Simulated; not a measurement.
# TaF3K, HSE06: a self-consistent calculation at fixed positions

Program: an electronic-structure code (development build), plane waves with its own PAW datasets. The cell is a known structure type with other elements put in, at an estimated volume. It was generated, and needn't be a real material.

## Input

Lengths are in Å, energies in eV and positions fractional. Keys for the starting density, mixing and convergence are left out.

```yaml
crystal:
  lattice:
    - [4.137843, 0.0, 0.0]
    - [0.0, 4.137843, 0.0]
    - [0.0, 0.0, 4.137843]
  atoms:
    - { symbol: Ta, position: [0.5, 0.5, 0.5] }
    - { symbol: F, position: [0.5, 0.5, 0.0] }
    - { symbol: F, position: [0.0, 0.5, 0.5] }
    - { symbol: F, position: [0.5, 0.0, 0.5] }
    - { symbol: K, position: [0.0, 0.0, 0.0] }
kpoints:
  mp_grid: { grid: [3, 3, 3], shift: [0, 0, 0] }
magnetization:
  spin_polarized: false
scf:
  occupations: { method: fermi_dirac, width: 0.0573 }
hamiltonian:
  pseudopotentials: { kind: paw }
  xc: hse06
basis:
  ecutwfc: 420
```

## Result

The hybrid ran on the mesh above. Its free energy and density were then corrected to a 4×4×4 mesh, by adding the change that a PBE run showed between the two meshes.

- Free energy: -13895.6801 eV per cell, -2779.1360 eV per atom (its zero depends on the PAW datasets)
- Valence electrons: 43
- k-points at the start of the run: 4
- Spin: not polarised

Electrons near each atom are the smooth valence density's integral over a sphere (radii in Å: Ta 1.40, F 0.96, K 1.40). The spheres may overlap, only waves up to 11 Å⁻¹ are summed, and the values aren't ionic charges.

| Atom | Electrons |
|---|---|
| Ta 1 | 11.68 |
| F 2 | 6.81 |
| F 3 | 6.81 |
| F 4 | 6.81 |
| K 5 | 7.87 |

Long-wave Fourier components of the smooth valence density, as its integral over the cell times exp(-iG·r), in electrons:

| h k l | d, Å | Re | Im |
|---|---|---|---|
| 0 0 1 | 4.138 | -8.68 | 0.00 |
| 0 1 0 | 4.138 | -8.68 | 0.00 |
| 1 0 0 | 4.138 | -8.68 | 0.00 |
| 0 1 1 | 2.926 | 5.98 | 0.00 |
| 0 1 -1 | 2.926 | 5.98 | 0.00 |
| 1 0 1 | 2.926 | 5.98 | 0.00 |
| 1 0 -1 | 2.926 | 5.98 | 0.00 |
| 1 1 0 | 2.926 | 5.98 | 0.00 |
| 1 -1 0 | 2.926 | 5.98 | 0.00 |
| 1 1 1 | 2.389 | 13.2 | 0.00 |
| 1 1 -1 | 2.389 | 13.2 | 0.00 |
| 1 -1 1 | 2.389 | 13.2 | 0.00 |
| 1 -1 -1 | 2.389 | 13.2 | 0.00 |
| 0 0 2 | 2.069 | 19.2 | 0.00 |

This state isn't known to be the ground state.
